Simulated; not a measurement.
# La2Si4Al2, PBE with spin-orbit coupling: a self-consistent calculation at fixed positions

Program: an electronic-structure code (development build), plane waves with its own PAW datasets. The cell matches entry 7222181 of the Crystallography Open Database, at 0.984 times its volume per atom.

## Input

Lengths are in Å, energies in eV and positions fractional. Keys for the starting density, mixing and convergence are left out.

```yaml
crystal:
  lattice:
    - [2.086426, 3.613794, 0.0]
    - [-2.086426, 3.613794, 0.0]
    - [0.0, 0.0, 11.373908]
  atoms:
    - { symbol: La, position: [0.0, 0.0, 0.1867] }
    - { symbol: La, position: [0.0, 0.0, 0.8133] }
    - { symbol: Si, position: [0.3333, 0.3334, 0.9935] }
    - { symbol: Si, position: [0.6667, 0.6666, 0.0065] }
    - { symbol: Si, position: [0.3333, 0.3334, 0.3593] }
    - { symbol: Si, position: [0.6667, 0.6666, 0.6407] }
    - { symbol: Al, position: [0.3333, 0.3334, 0.583] }
    - { symbol: Al, position: [0.6667, 0.6666, 0.417] }
kpoints:
  mp_grid: { grid: [5, 5, 2], shift: [0.0, 0.0, 0.0] }
magnetization:
  noncollinear: true
  spin_orbit: true
scf:
  occupations: { method: fermi_dirac }
hamiltonian:
  pseudopotentials: { kind: paw_fr }
  xc: pbe
basis:
  ecutwfc: 420
```

## Result

- Free energy: -16133.2190 eV per cell, -2016.6524 eV per atom (its zero depends on the PAW datasets)
- Energy extrapolated to zero smearing: -16133.1555 eV per cell
- Valence electrons: 44
- k-points at the start of the run: 18
- Spin: spinor wavefunctions, with every site's spin moment under 0.01 μB

Electrons near each atom are the smooth valence density's integral over a sphere (radii in Å: La 1.40, Si 1.40, Al 1.40). The spheres may overlap, only waves up to 11 Å⁻¹ are summed, and the values aren't ionic charges.

| Atom | Electrons |
|---|---|
| La 1 | 8.25 |
| La 2 | 8.25 |
| Si 3 | 3.49 |
| Si 4 | 3.49 |
| Si 5 | 3.52 |
| Si 6 | 3.52 |
| Al 7 | 2.19 |
| Al 8 | 2.19 |

Long-wave Fourier components of the smooth valence density, as its integral over the cell times exp(-iG·r), in electrons:

| h k l | d, Å | Re | Im |
|---|---|---|---|
| 0 0 1 | 11.374 | 5.87 | 0.00 |
| 0 0 2 | 5.687 | -4.75 | 0.00 |
| 0 0 3 | 3.791 | -3.60 | 0.00 |
| 0 1 0 | 3.614 | 6.19 | 0.00 |
| 1 1 0 | 3.614 | 6.20 | 0.00 |
| 1 0 0 | 3.614 | 6.20 | 0.00 |
| 0 1 1 | 3.444 | 2.71 | 0.00 |
| 0 1 -1 | 3.444 | 5.31 | 0.00 |
| 1 1 1 | 3.444 | 5.31 | 0.00 |
| 1 1 -1 | 3.444 | 2.71 | 0.00 |
| 1 0 1 | 3.444 | 2.71 | 0.00 |
| 1 0 -1 | 3.444 | 5.31 | 0.00 |
| 0 1 2 | 3.050 | -5.47 | 0.00 |
| 0 1 -2 | 3.050 | -8.25 | 0.00 |

This state isn't known to be the ground state.
